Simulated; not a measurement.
# CSiH6, PBE: a self-consistent calculation at fixed positions

Program: an electronic-structure code (development build), plane waves with its own PAW datasets. The system is an isolated atom, molecule or cluster in a periodic box.

## Input

Lengths are in Å, energies in eV and positions fractional. Keys for the starting density, mixing and convergence are left out.

```yaml
crystal:
  lattice:
    - [11.864101, 0.0, 0.0]
    - [0.0, 11.445989, 0.0]
    - [0.0, 0.0, 11.159607]
  atoms:
    - { symbol: C, position: [0.588525042, 0.520340304, 0.532830694] }
    - { symbol: Si, position: [0.432549153, 0.495725874, 0.516667289] }
    - { symbol: H, position: [0.605415625, 0.614781719, 0.53065318] }
    - { symbol: H, position: [0.628357513, 0.483073936, 0.451991122] }
    - { symbol: H, position: [0.614972123, 0.481101531, 0.604896116] }
    - { symbol: H, position: [0.406028799, 0.385218281, 0.577694484] }
    - { symbol: H, position: [0.371642487, 0.586222922, 0.569920771] }
    - { symbol: H, position: [0.410677264, 0.480955685, 0.395103884] }
kpoints:
  mp_grid: { grid: [1, 1, 1], shift: [0.0, 0.0, 0.0] }
magnetization:
  spin_polarized: false
scf:
  occupations: { method: gaussian, width: 0.0449 }
  lower_state_search: "off"
hamiltonian:
  pseudopotentials: { kind: paw }
  xc: pbe
basis:
  ecutwfc: 420
```

## Result

- Free energy: -982.2954 eV per cell, -122.7869 eV per atom (its zero depends on the PAW datasets)
- Energy extrapolated to zero smearing: -982.2954 eV per cell
- Valence electrons: 14
- k-points at the start of the run: 1
- Spin: not polarised

Electrons near each atom are the smooth valence density's integral over a sphere (radii in Å: C 1.06, Si 1.40, H 0.66). The spheres may overlap, only waves up to 11 Å⁻¹ are summed, and the values aren't ionic charges.

| Atom | Electrons |
|---|---|
| C 1 | 4.62 |
| Si 2 | 4.35 |
| H 3 | 0.85 |
| H 4 | 0.85 |
| H 5 | 1.03 |
| H 6 | 0.74 |
| H 7 | 0.78 |
| H 8 | 0.78 |

Long-wave Fourier components of the smooth valence density, as its integral over the cell times exp(-iG·r), in electrons:

| h k l | d, Å | Re | Im |
|---|---|---|---|
| 1 0 0 | 11.864 | -11.1 | 0.65 |
| 0 1 0 | 11.446 | -12.7 | 0.54 |
| 0 0 1 | 11.160 | -12.5 | 1.95 |
| 1 1 0 | 8.237 | 9.48 | -1.14 |
| 1 -1 0 | 8.237 | 10.7 | -0.43 |
| 1 0 1 | 8.129 | 9.66 | -2.26 |
| 1 0 -1 | 8.129 | 10.3 | 0.76 |
| 0 1 1 | 7.990 | 11.2 | -2.21 |
| 0 1 -1 | 7.990 | 11.5 | 1.05 |
| 1 1 1 | 6.627 | -8.01 | 2.44 |
| 1 1 -1 | 6.627 | -8.98 | 0.07 |
| 1 -1 1 | 6.627 | -9.31 | 1.80 |
| 1 -1 -1 | 6.627 | -9.90 | -0.89 |
| 2 0 0 | 5.932 | 4.42 | -0.97 |

This state isn't known to be the ground state.
